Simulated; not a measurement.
# SnKRb2F5, PBE: a self-consistent calculation at fixed positions

Program: an electronic-structure code (development build), plane waves with its own PAW datasets. The cell is a crystal's, with a point defect. It was generated, and needn't be a real material.

## Input

Lengths are in Å, energies in eV and positions fractional. Keys for the starting density, mixing and convergence are left out.

```yaml
crystal:
  lattice:
    - [-0.058921, 6.659294, 0.057496]
    - [6.604729, -0.058921, -0.02705]
    - [3.292073, 3.259441, -4.700371]
  atoms:
    - { symbol: Sn, position: [0.001105, 0.99915, 0.005702] }
    - { symbol: K, position: [0.502382, 0.495455, 0.001484] }
    - { symbol: Rb, position: [0.754851, 0.245211, 0.499726] }
    - { symbol: Rb, position: [0.253402, 0.747191, 0.496302] }
    - { symbol: F, position: [0.263705, 0.806622, 0.002235] }
    - { symbol: F, position: [0.809839, 0.735193, 0.997666] }
    - { symbol: F, position: [0.738962, 0.18874, 0.999543] }
    - { symbol: F, position: [0.216717, 0.216978, 0.569065] }
    - { symbol: F, position: [0.791635, 0.785309, 0.419842] }
kpoints:
  mp_grid: { grid: [4, 4, 4], shift: [0.0, 0.5, 0.0] }
magnetization:
  spin_polarized: false
scf:
  occupations: { method: fermi_dirac }
  lower_state_search: "off"
hamiltonian:
  pseudopotentials: { kind: paw }
  xc: pbe
basis:
  ecutwfc: 420
```

## Result

- Free energy: -18146.6130 eV per cell, -2016.2903 eV per atom (its zero depends on the PAW datasets)
- Energy extrapolated to zero smearing: -18146.6130 eV per cell
- Valence electrons: 76
- k-points at the start of the run: 32
- Spin: not polarised

Electrons near each atom are the smooth valence density's integral over a sphere (radii in Å: Sn 1.40, K 1.40, Rb 1.40, F 0.96). The spheres may overlap, only waves up to 11 Å⁻¹ are summed, and the values aren't ionic charges.

| Atom | Electrons |
|---|---|
| Sn 1 | 12.46 |
| K 2 | 7.86 |
| Rb 3 | 7.43 |
| Rb 4 | 7.43 |
| F 5 | 6.69 |
| F 6 | 6.68 |
| F 7 | 6.69 |
| F 8 | 6.71 |
| F 9 | 6.74 |

Long-wave Fourier components of the smooth valence density, as its integral over the cell times exp(-iG·r), in electrons:

| h k l | d, Å | Re | Im |
|---|---|---|---|
| 1 0 0 | 5.483 | 8.75 | 6.02 |
| 0 1 1 | 5.429 | 11.8 | 6.16 |
| 1 0 1 | 5.395 | 8.20 | 5.89 |
| 0 1 0 | 5.389 | 11.3 | 6.35 |
| 1 -1 0 | 4.731 | 11.4 | -2.67 |
| 0 0 1 | 4.715 | 13.0 | -0.97 |
| 1 1 1 | 4.648 | 23.3 | 0.98 |
| 1 -1 -1 | 3.370 | 7.62 | -2.52 |
| 2 0 1 | 3.329 | 19.5 | 2.77 |
| 1 1 0 | 3.321 | 18.0 | 1.85 |
| 1 -1 1 | 3.310 | 7.19 | -3.41 |
| 0 2 1 | 3.302 | 20.8 | -0.74 |
| 1 1 2 | 3.299 | 18.0 | 0.38 |
| 2 -1 0 | 2.869 | 7.38 | 3.60 |

This state isn't known to be the ground state.
